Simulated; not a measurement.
# NaHg4As3, PBE: a self-consistent calculation at fixed positions

Program: an electronic-structure code (development build), plane waves with its own PAW datasets. The cell is a crystal's, with a point defect. It was generated, and needn't be a real material.

## Input

Lengths are in Å, energies in eV and positions fractional. Keys for the starting density, mixing and convergence are left out.

```yaml
crystal:
  lattice:
    - [2.282674, 3.885514, 0.027667]
    - [-2.239341, 3.860496, 0.046162]
    - [-0.061059, -2.474574, 11.466384]
  atoms:
    - { symbol: Na, position: [0.49702, 0.533602, 0.483993] }
    - { symbol: Hg, position: [0.0488, 0.143, 0.272106] }
    - { symbol: Hg, position: [0.893051, 0.925344, 0.698402] }
    - { symbol: As, position: [0.306788, 0.280729, 0.891247] }
    - { symbol: Hg, position: [0.717269, 0.718575, 0.108389] }
    - { symbol: Hg, position: [0.268561, 0.182214, 0.667917] }
    - { symbol: As, position: [0.750707, 0.788208, 0.336589] }
    - { symbol: As, position: [0.977579, 0.966824, 0.989643] }
kpoints:
  mp_grid: { grid: [5, 5, 2], shift: [0.0, 0.5, 0.0] }
magnetization:
  spin_polarized: false
scf:
  occupations: { method: methfessel_paxton, width: 0.01 }
  lower_state_search: "off"
hamiltonian:
  pseudopotentials: { kind: paw }
  xc: pbe
basis:
  ecutwfc: 420
```

## Result

- Free energy: -71306.5493 eV per cell, -8913.3187 eV per atom (its zero depends on the PAW datasets)
- Energy extrapolated to zero smearing: -71306.5493 eV per cell
- Valence electrons: 134
- k-points at the start of the run: 26
- Spin: not polarised

Electrons near each atom are the smooth valence density's integral over a sphere (radii in Å: Na 1.40, Hg 1.40, As 1.40). The spheres may overlap, only waves up to 11 Å⁻¹ are summed, and the values aren't ionic charges.

| Atom | Electrons |
|---|---|
| Na 1 | 8.24 |
| Hg 2 | 18.60 |
| Hg 3 | 18.76 |
| As 4 | 13.80 |
| Hg 5 | 18.61 |
| Hg 6 | 18.87 |
| As 7 | 14.06 |
| As 8 | 13.82 |

Long-wave Fourier components of the smooth valence density, as its integral over the cell times exp(-iG·r), in electrons:

| h k l | d, Å | Re | Im |
|---|---|---|---|
| 0 0 1 | 11.489 | 6.21 | 0.62 |
| 0 0 2 | 5.745 | -18.3 | -9.62 |
| 1 0 0 | 3.900 | 21.3 | 6.87 |
| 0 1 0 | 3.869 | 30.5 | 0.05 |
| 1 1 -1 | 3.840 | 23.6 | 3.56 |
| 0 0 3 | 3.830 | 36.8 | 1.27 |
| 1 0 -1 | 3.824 | -17.0 | 7.28 |
| 1 1 0 | 3.793 | -19.2 | 0.66 |
| 0 1 -1 | 3.777 | -15.3 | -4.52 |
| 1 0 1 | 3.575 | 32.4 | -0.17 |
| 0 1 1 | 3.565 | 23.3 | 11.3 |
| 1 1 -2 | 3.507 | 20.6 | -0.21 |
| 1 0 -2 | 3.407 | -25.7 | 3.69 |
| 1 1 1 | 3.404 | -30.1 | 4.08 |

This state isn't known to be the ground state.
